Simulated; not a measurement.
# Cs2YCl6Na, r2SCAN: a self-consistent calculation at fixed positions

Program: an electronic-structure code (development build), plane waves with its own PAW datasets. The cell is strained, with displaced atoms. It was generated, and needn't be a real material. It carries a charge of -1 e.

## Input

Lengths are in Å, energies in eV and positions fractional. Keys for the starting density, mixing and convergence are left out.

```yaml
crystal:
  lattice:
    - [0.070212, 5.32084, 5.433352]
    - [5.478767, 0.006846, 5.496718]
    - [5.423578, 5.329017, 0.062035]
  atoms:
    - { symbol: Cs, position: [0.227656, 0.243237, 0.256342], spin: 0.1 }
    - { symbol: Cs, position: [0.755329, 0.736901, 0.732297], spin: 0.1 }
    - { symbol: "Y", position: [0.011612, 0.00883, 0.996101], spin: 0.1 }
    - { symbol: Cl, position: [0.771081, 0.244887, 0.227147], spin: 0.1 }
    - { symbol: Cl, position: [0.23145, 0.765392, 0.234226], spin: 0.1 }
    - { symbol: Cl, position: [0.229747, 0.755304, 0.762498], spin: 0.1 }
    - { symbol: Cl, position: [0.749185, 0.238381, 0.75753], spin: 0.1 }
    - { symbol: Cl, position: [0.240359, 0.262447, 0.758831], spin: 0.1 }
    - { symbol: Cl, position: [0.764512, 0.747675, 0.256029], spin: 0.1 }
    - { symbol: Na, position: [0.502646, 0.49691, 0.505447], spin: 0.1 }
kpoints:
  mp_grid: { grid: [3, 3, 3], shift: [0.0, 0.0, 0.0] }
magnetization:
  spin_polarized: true
scf:
  occupations: { method: fermi_dirac, width: 0.0674 }
hamiltonian:
  pseudopotentials: { kind: paw }
  xc: r2scan
basis:
  ecutwfc: 500
total_charge: -1.0
```

## Result

- Free energy: -23238.2866 eV per cell, -2323.8287 eV per atom (its zero depends on the PAW datasets)
- Energy extrapolated to zero smearing: -23238.2709 eV per cell
- Valence electrons: 81
- k-points at the start of the run: 14
- Spin: collinear
- Total spin moment of the cell: about 0.9 μB

Electrons near each atom are the smooth valence density's integral over a sphere (radii in Å: Cs 1.40, Y 1.40, Cl 1.28, Na 1.40). The spheres may overlap, only waves up to 11 Å⁻¹ are summed, and the values aren't ionic charges. The spin moments are the program's own, from other spheres that don't overlap.

| Atom | Electrons | Spin moment, μB |
|---|---|---|
| Cs 1 | 6.69 | 0.01 |
| Cs 2 | 6.69 | 0.01 |
| Y 3 | 9.12 | 0.30 |
| Cl 4 | 6.30 | 0.01 |
| Cl 5 | 6.33 | 0.01 |
| Cl 6 | 6.28 | 0.01 |
| Cl 7 | 6.28 | 0.00 |
| Cl 8 | 6.29 | 0.02 |
| Cl 9 | 6.27 | 0.01 |
| Na 10 | 8.28 | 0.00 |

Long-wave Fourier components of the smooth valence density, as the integral over the cell of the density times exp(-iG·r), in electrons:

| h k l | d, Å | Re | Im |
|---|---|---|---|
| 1 1 1 | 6.276 | 1.80 | -0.56 |
| 0 1 0 | 6.265 | 1.37 | -0.66 |
| 0 0 1 | 6.182 | 2.07 | 0.55 |
| 1 0 0 | 6.170 | 5.07 | -0.41 |
| 1 1 0 | 5.433 | 15.5 | -1.39 |
| 0 1 1 | 5.415 | 15.8 | -2.68 |
| 1 0 1 | 5.322 | 15.8 | -3.25 |
| 1 2 1 | 3.880 | 13.3 | 2.24 |
| 0 1 -1 | 3.802 | 13.2 | 0.00 |
| 2 1 1 | 3.801 | 13.2 | 0.22 |
| 1 1 2 | 3.801 | 13.0 | -2.22 |
| 1 0 -1 | 3.792 | 13.3 | -0.01 |
| 1 -1 0 | 3.790 | 13.5 | -0.97 |
| 2 2 1 | 3.290 | -1.66 | -1.02 |

This state isn't known to be the ground state.
